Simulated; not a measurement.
# IPPr2, PBE: a self-consistent calculation at fixed positions

Program: an electronic-structure code (development build), plane waves with its own PAW datasets. The cell is a known structure type with other elements put in, then strained and with its atoms displaced. It was generated, and needn't be a real material.

## Input

Lengths are in Å, energies in eV and positions fractional. Keys for the starting density, mixing and convergence are left out.

```yaml
crystal:
  lattice:
    - [2.065856, 3.762842, 0.100952]
    - [-2.020901, 3.736887, 0.022085]
    - [0.121789, -2.376718, 7.454043]
  atoms:
    - { symbol: I, position: [0.970451, 0.995677, 0.978947] }
    - { symbol: P, position: [0.556063, 0.478039, 0.511775] }
    - { symbol: Pr, position: [0.201651, 0.244038, 0.68506] }
    - { symbol: Pr, position: [0.781651, 0.793131, 0.318381] }
kpoints:
  mp_grid: { grid: [5, 5, 3], shift: [0.5, 0.5, 0.5] }
magnetization:
  spin_polarized: false
scf:
  occupations: { method: fermi_dirac }
  lower_state_search: "off"
hamiltonian:
  pseudopotentials: { kind: paw }
  xc: pbe
basis:
  ecutwfc: 420
```

## Result

- Free energy: -22141.5922 eV per cell, -5535.3980 eV per atom (its zero depends on the PAW datasets)
- Energy extrapolated to zero smearing: -22141.1447 eV per cell
- Valence electrons: 48
- k-points at the start of the run: 38
- Spin: not polarised

Electrons near each atom are the smooth valence density's integral over a sphere (radii in Å: I 1.40, P 1.39, Pr 1.40). The spheres may overlap, only waves up to 11 Å⁻¹ are summed, and the values aren't ionic charges.

| Atom | Electrons |
|---|---|
| I 1 | 15.15 |
| P 2 | 4.82 |
| Pr 3 | 10.56 |
| Pr 4 | 10.49 |

Long-wave Fourier components of the smooth valence density, as its integral over the cell times exp(-iG·r), in electrons:

| h k l | d, Å | Re | Im |
|---|---|---|---|
| 0 0 1 | 7.488 | 1.79 | 2.48 |
| 0 0 2 | 3.744 | 4.56 | 2.97 |
| 1 1 -1 | 3.678 | 9.33 | 1.35 |
| 1 1 0 | 3.591 | 1.06 | 2.74 |
| 1 0 0 | 3.586 | 12.5 | 3.22 |
| 0 1 0 | 3.516 | 11.1 | -0.31 |
| 0 1 -1 | 3.419 | 0.76 | 0.71 |
| 1 0 -1 | 3.384 | 0.47 | -0.88 |
| 1 0 1 | 3.102 | 20.8 | 2.78 |
| 1 1 -2 | 3.072 | 22.7 | -1.11 |
| 0 1 1 | 2.990 | 20.9 | 0.54 |
| 1 1 1 | 2.925 | 15.6 | 3.26 |
| 0 1 -2 | 2.818 | 14.2 | -3.35 |
| 1 0 -2 | 2.747 | 13.3 | 0.00 |

This state isn't known to be the ground state.
